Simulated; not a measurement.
# Fe2Cr4O8, PBE +U: a self-consistent calculation at fixed positions

Program: an electronic-structure code (development build), plane waves with its own PAW datasets. The cell matches entry 9007325 of the Crystallography Open Database, at 0.991 times its volume per atom.

## Input

Lengths are in Å, energies in eV and positions fractional. Keys for the starting density, mixing and convergence are left out.

```yaml
crystal:
  lattice:
    - [0.0, 4.1756434, 4.1756434]
    - [4.1756434, 0.0, 4.1756434]
    - [4.1756434, 4.1756434, 0.0]
  atoms:
    - { symbol: Fe, position: [0.125, 0.125, 0.125], spin: 4.0 }
    - { symbol: Fe, position: [0.875, 0.875, 0.875], spin: 4.0 }
    - { symbol: Cr, position: [0.5, 0.5, 0.5], spin: 3.0 }
    - { symbol: Cr, position: [0.0, 0.5, 0.5], spin: -3.0 }
    - { symbol: Cr, position: [0.5, 0.5, 0.0], spin: -3.0 }
    - { symbol: Cr, position: [0.5, 0.0, 0.5], spin: -3.0 }
    - { symbol: O, position: [0.26265, 0.26265, 0.26265], spin: 0.0 }
    - { symbol: O, position: [0.28795, 0.73735, 0.73735], spin: 0.0 }
    - { symbol: O, position: [0.26265, 0.26265, 0.71205], spin: 0.0 }
    - { symbol: O, position: [0.73735, 0.28795, 0.73735], spin: 0.0 }
    - { symbol: O, position: [0.71205, 0.26265, 0.26265], spin: 0.0 }
    - { symbol: O, position: [0.73735, 0.73735, 0.73735], spin: 0.0 }
    - { symbol: O, position: [0.26265, 0.71205, 0.26265], spin: 0.0 }
    - { symbol: O, position: [0.73735, 0.73735, 0.28795], spin: 0.0 }
kpoints:
  mp_grid: { grid: [4, 4, 4], shift: [0.0, 0.0, 0.0] }
magnetization:
  spin_polarized: true
scf:
  occupations: { method: fermi_dirac }
hamiltonian:
  pseudopotentials: { kind: paw }
  xc: pbe
  hubbard:
    projectors: all-electron-ortho-atomic
    sites:
      - { species: Cr, l: d, u_eff: 1.8 }
      - { species: Fe, l: d, u_eff: 6.82 }
basis:
  ecutwfc: 420
```

## Result

- Free energy: -27008.3293 eV per cell, -1929.1664 eV per atom (its zero depends on the PAW datasets)
- Energy extrapolated to zero smearing: -27008.3293 eV per cell
- Valence electrons: 136
- k-points at the start of the run: 36 (the crystal's symmetry wasn't imposed)
- Spin: collinear
- Total spin moment of the cell: about 2.0 μB

Electrons near each atom are the smooth valence density's integral over a sphere (radii in Å: Fe 1.40, Cr 1.40, O 0.95). The spheres may overlap, only waves up to 11 Å⁻¹ are summed, and the values aren't ionic charges. The spin moments are the program's own, from other spheres that don't overlap.

| Atom | Electrons | Spin moment, μB |
|---|---|---|
| Fe 1 | 15.60 | 3.33 |
| Fe 2 | 15.60 | 3.33 |
| Cr 3 | 14.14 | 2.40 |
| Cr 4 | 14.14 | -2.39 |
| Cr 5 | 14.14 | -2.39 |
| Cr 6 | 14.14 | -2.39 |
| O 7 | 5.79 | 0.02 |
| O 8 | 5.79 | 0.02 |
| O 9 | 5.79 | 0.02 |
| O 10 | 5.79 | 0.02 |
| O 11 | 5.79 | 0.02 |
| O 12 | 5.79 | 0.02 |
| O 13 | 5.79 | 0.02 |
| O 14 | 5.79 | 0.02 |

Long-wave Fourier components of the smooth valence density, as its integral over the cell times exp(-iG·r), in electrons:

| h k l | d, Å | Re | Im |
|---|---|---|---|
| 0 0 1 | 4.822 | -9.09 | 0.00 |
| 0 1 0 | 4.822 | -9.09 | 0.00 |
| 1 0 0 | 4.822 | -9.09 | 0.00 |
| 1 1 1 | 4.822 | 9.10 | 0.00 |
| 0 1 -1 | 2.953 | 23.1 | 0.00 |
| 1 0 -1 | 2.953 | 23.3 | 0.00 |
| 1 1 2 | 2.953 | -23.3 | 0.00 |
| 1 2 1 | 2.953 | -23.3 | 0.00 |
| 1 -1 0 | 2.953 | 23.3 | 0.00 |
| 2 1 1 | 2.953 | -23.1 | 0.00 |
| 0 1 2 | 2.518 | -29.7 | 0.00 |
| 0 2 1 | 2.518 | -29.7 | 0.00 |
| 1 0 2 | 2.518 | -29.5 | 0.00 |
| 1 1 -1 | 2.518 | 29.5 | 0.00 |

This state isn't known to be the ground state.
